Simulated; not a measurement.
# La2Ge4Si2Li, PBE: a self-consistent calculation at fixed positions

Program: an electronic-structure code (development build), plane waves with its own PAW datasets. The cell is strained, with displaced atoms. It was generated, and needn't be a real material.

## Input

Lengths are in Å, energies in eV and positions fractional. Keys for the starting density, mixing and convergence are left out.

```yaml
crystal:
  lattice:
    - [4.058949, 0.116487, 0.058448]
    - [1.733532, -10.195711, 0.182435]
    - [-0.061609, 0.063567, -4.335834]
  atoms:
    - { symbol: La, position: [0.166082, 0.683445, 0.037882] }
    - { symbol: La, position: [0.863542, 0.329604, 0.943557] }
    - { symbol: Ge, position: [0.019305, 0.900453, 0.494173] }
    - { symbol: Ge, position: [0.973155, 0.109175, 0.451425] }
    - { symbol: Ge, position: [0.443801, 0.110057, 0.922789] }
    - { symbol: Ge, position: [0.524782, 0.88998, 0.962473] }
    - { symbol: Si, position: [0.334605, 0.419059, 0.482049] }
    - { symbol: Si, position: [0.748316, 0.574133, 0.519869] }
    - { symbol: Li, position: [0.009373, 0.013351, 0.976745] }
kpoints:
  mp_grid: { grid: [5, 2, 4], shift: [0.5, 0.0, 0.5] }
magnetization:
  spin_polarized: false
scf:
  occupations: { method: fermi_dirac }
  lower_state_search: "off"
hamiltonian:
  pseudopotentials: { kind: paw }
  xc: pbe
basis:
  ecutwfc: 420
```

## Result

- Free energy: -31157.7986 eV per cell, -3461.9776 eV per atom (its zero depends on the PAW datasets)
- Energy extrapolated to zero smearing: -31157.7455 eV per cell
- Valence electrons: 89
- k-points at the start of the run: 20
- Spin: not polarised

Electrons near each atom are the smooth valence density's integral over a sphere (radii in Å: La 1.40, Ge 1.40, Si 1.40, Li 1.40). The spheres may overlap, only waves up to 11 Å⁻¹ are summed, and the values aren't ionic charges.

| Atom | Electrons |
|---|---|
| La 1 | 8.31 |
| La 2 | 8.30 |
| Ge 3 | 13.17 |
| Ge 4 | 13.21 |
| Ge 5 | 13.14 |
| Ge 6 | 13.16 |
| Si 7 | 3.24 |
| Si 8 | 3.25 |
| Li 9 | 4.05 |

Long-wave Fourier components of the smooth valence density, as its integral over the cell times exp(-iG·r), in electrons:

| h k l | d, Å | Re | Im |
|---|---|---|---|
| 0 1 0 | 10.238 | 29.7 | -0.67 |
| 0 2 0 | 5.119 | 6.91 | 0.10 |
| 0 0 1 | 4.333 | 9.29 | 5.25 |
| 0 1 -1 | 4.035 | -3.43 | -1.82 |
| 1 0 0 | 4.020 | 8.77 | -2.10 |
| 0 1 1 | 3.947 | 2.05 | 4.02 |
| 1 1 0 | 3.932 | 6.23 | -2.97 |
| 1 -1 0 | 3.577 | -3.49 | -0.53 |
| 0 3 0 | 3.413 | -6.88 | -0.99 |
| 1 2 0 | 3.399 | -6.20 | -0.41 |
| 0 2 -1 | 3.359 | -4.47 | -0.14 |
| 0 2 1 | 3.258 | -8.53 | 1.45 |
| 1 0 -1 | 2.982 | -28.7 | 6.21 |
| 1 -2 0 | 2.968 | 5.63 | 1.12 |

This state isn't known to be the ground state.
